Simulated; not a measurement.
# Sc2Mo3, r2SCAN: a self-consistent calculation at fixed positions

Program: an electronic-structure code (development build), plane waves with its own PAW datasets. The cell is a crystal's, with a point defect. It was generated, and needn't be a real material.

## Input

Lengths are in Å, energies in eV and positions fractional. Keys for the starting density, mixing and convergence are left out.

```yaml
crystal:
  lattice:
    - [3.875201, 0.009561, 0.021213]
    - [1.919933, -7.129329, 0.025681]
    - [-0.020824, 0.008008, -3.832538]
  atoms:
    - { symbol: Sc, position: [0.15026, 0.792045, 0.770164] }
    - { symbol: Sc, position: [0.871436, 0.173656, 0.26371] }
    - { symbol: Mo, position: [0.460526, 0.099886, 0.769415] }
    - { symbol: Mo, position: [0.508743, 0.861673, 0.256178] }
    - { symbol: Mo, position: [0.227764, 0.511479, 0.226144] }
kpoints:
  mp_grid: { grid: [5, 3, 5], shift: [0.0, 0.5, 0.5] }
magnetization:
  spin_polarized: false
scf:
  occupations: { method: fermi_dirac }
  lower_state_search: "off"
hamiltonian:
  pseudopotentials: { kind: paw }
  xc: r2scan
basis:
  ecutwfc: 500
```

## Result

- Free energy: -19177.9292 eV per cell, -3835.5858 eV per atom (its zero depends on the PAW datasets)
- Energy extrapolated to zero smearing: -19177.8089 eV per cell
- Valence electrons: 64
- k-points at the start of the run: 38
- Spin: not polarised

Electrons near each atom are the smooth valence density's integral over a sphere (radii in Å: Sc 1.40, Mo 1.40). The spheres may overlap, only waves up to 11 Å⁻¹ are summed, and the values aren't ionic charges.

| Atom | Electrons |
|---|---|
| Sc 1 | 9.99 |
| Sc 2 | 9.74 |
| Mo 3 | 12.82 |
| Mo 4 | 12.88 |
| Mo 5 | 12.29 |

Long-wave Fourier components of the smooth valence density, as its integral over the cell times exp(-iG·r), in electrons:

| h k l | d, Å | Re | Im |
|---|---|---|---|
| 0 1 0 | 7.134 | 12.8 | 3.89 |
| 0 0 1 | 3.832 | 2.57 | -9.43 |
| 1 0 0 | 3.744 | -7.70 | -11.8 |
| 1 1 0 | 3.735 | -1.62 | 6.53 |
| 0 2 0 | 3.567 | -0.01 | -3.25 |
| 0 1 -1 | 3.382 | -0.14 | -7.79 |
| 0 1 1 | 3.370 | -1.20 | 8.99 |
| 1 -1 0 | 3.011 | -17.4 | 8.75 |
| 1 2 0 | 2.997 | -2.76 | -8.65 |
| 1 0 -1 | 2.691 | -4.32 | -0.94 |
| 1 1 -1 | 2.690 | 3.79 | 3.19 |
| 1 0 1 | 2.666 | 3.63 | -3.38 |
| 1 1 1 | 2.659 | -4.59 | 0.59 |
| 0 2 -1 | 2.617 | -3.39 | 4.28 |

This state isn't known to be the ground state.
